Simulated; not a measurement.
# Ga2MnTb, a composed functional: a self-consistent calculation at fixed positions

Program: an electronic-structure code (development build), plane waves with its own PAW datasets. The cell is a known structure type with other elements put in, then strained and with its atoms displaced. It was generated, and needn't be a real material.

## Input

Lengths are in Å, energies in eV and positions fractional. Keys for the starting density, mixing and convergence are left out.

```yaml
crystal:
  lattice:
    - [0.02102, 3.20835, 3.169664]
    - [3.217247, -0.00166, 3.192344]
    - [3.220204, 3.233987, -0.004617]
  atoms:
    - { symbol: Ga, position: [0.254951, 0.287145, 0.195066], spin: 0.0 }
    - { symbol: Ga, position: [0.748754, 0.806006, 0.701983], spin: 0.0 }
    - { symbol: Mn, position: [0.481617, 0.505283, 0.514444], spin: -4.5 }
    - { symbol: Tb, position: [0.009821, 0.996593, 0.010616], spin: 6.0 }
kpoints:
  mp_grid: { grid: [3, 3, 3], shift: [0, 0, 0] }
magnetization:
  spin_polarized: true
scf:
  occupations: { method: cold, width: 0.0254 }
hamiltonian:
  pseudopotentials: { kind: paw }
  xc:
    exchange: hjs_pbesol
    correlation: pbesol
    exx: { coeff: 0.227, omega: 0.193 }
basis:
  ecutwfc: 420
```

## Result

The hybrid ran on the mesh above. Its free energy and density were then corrected to a 5×5×5 mesh, by adding the change that a PBEsol run showed between the two meshes.

- Free energy: -21248.4882 eV per cell, -5312.1221 eV per atom (its zero depends on the PAW datasets)
- Valence electrons: 60
- k-points at the start of the run: 14
- Spin: collinear
- Total spin moment of the cell: about 2.9 μB

Electrons near each atom are the smooth valence density's integral over a sphere (radii in Å: Ga 1.40, Mn 1.40, Tb 1.40). The spheres may overlap, only waves up to 11 Å⁻¹ are summed, and the values aren't ionic charges. The spin moments are the program's own, from other spheres that don't overlap.

| Atom | Electrons | Spin moment, μB |
|---|---|---|
| Ga 1 | 12.33 | 0.07 |
| Ga 2 | 12.33 | 0.07 |
| Mn 3 | 14.28 | -3.88 |
| Tb 4 | 17.11 | 6.15 |

Long-wave Fourier components of the smooth valence density, as its integral over the cell times exp(-iG·r), in electrons:

| h k l | d, Å | Re | Im |
|---|---|---|---|
| 0 0 1 | 3.713 | 2.16 | 0.29 |
| 0 1 0 | 3.708 | 2.86 | 0.34 |
| 1 1 1 | 3.706 | 0.41 | -1.37 |
| 1 0 0 | 3.673 | 1.37 | -2.17 |
| 1 0 1 | 3.222 | 4.82 | -7.15 |
| 0 1 1 | 3.208 | 3.97 | -2.48 |
| 1 1 0 | 3.183 | 4.79 | 6.07 |
| 1 1 2 | 2.282 | 31.5 | 2.77 |
| 0 1 -1 | 2.274 | 29.6 | -7.56 |
| 1 2 1 | 2.266 | 31.7 | -5.18 |
| 1 -1 0 | 2.265 | 31.6 | 4.73 |
| 2 1 1 | 2.255 | 32.0 | -0.43 |
| 1 0 -1 | 2.253 | 31.1 | -3.22 |
| 1 0 2 | 1.948 | -0.38 | -1.09 |

This state isn't known to be the ground state. An open f shell has many self-consistent states, and a run often ends in a higher one.
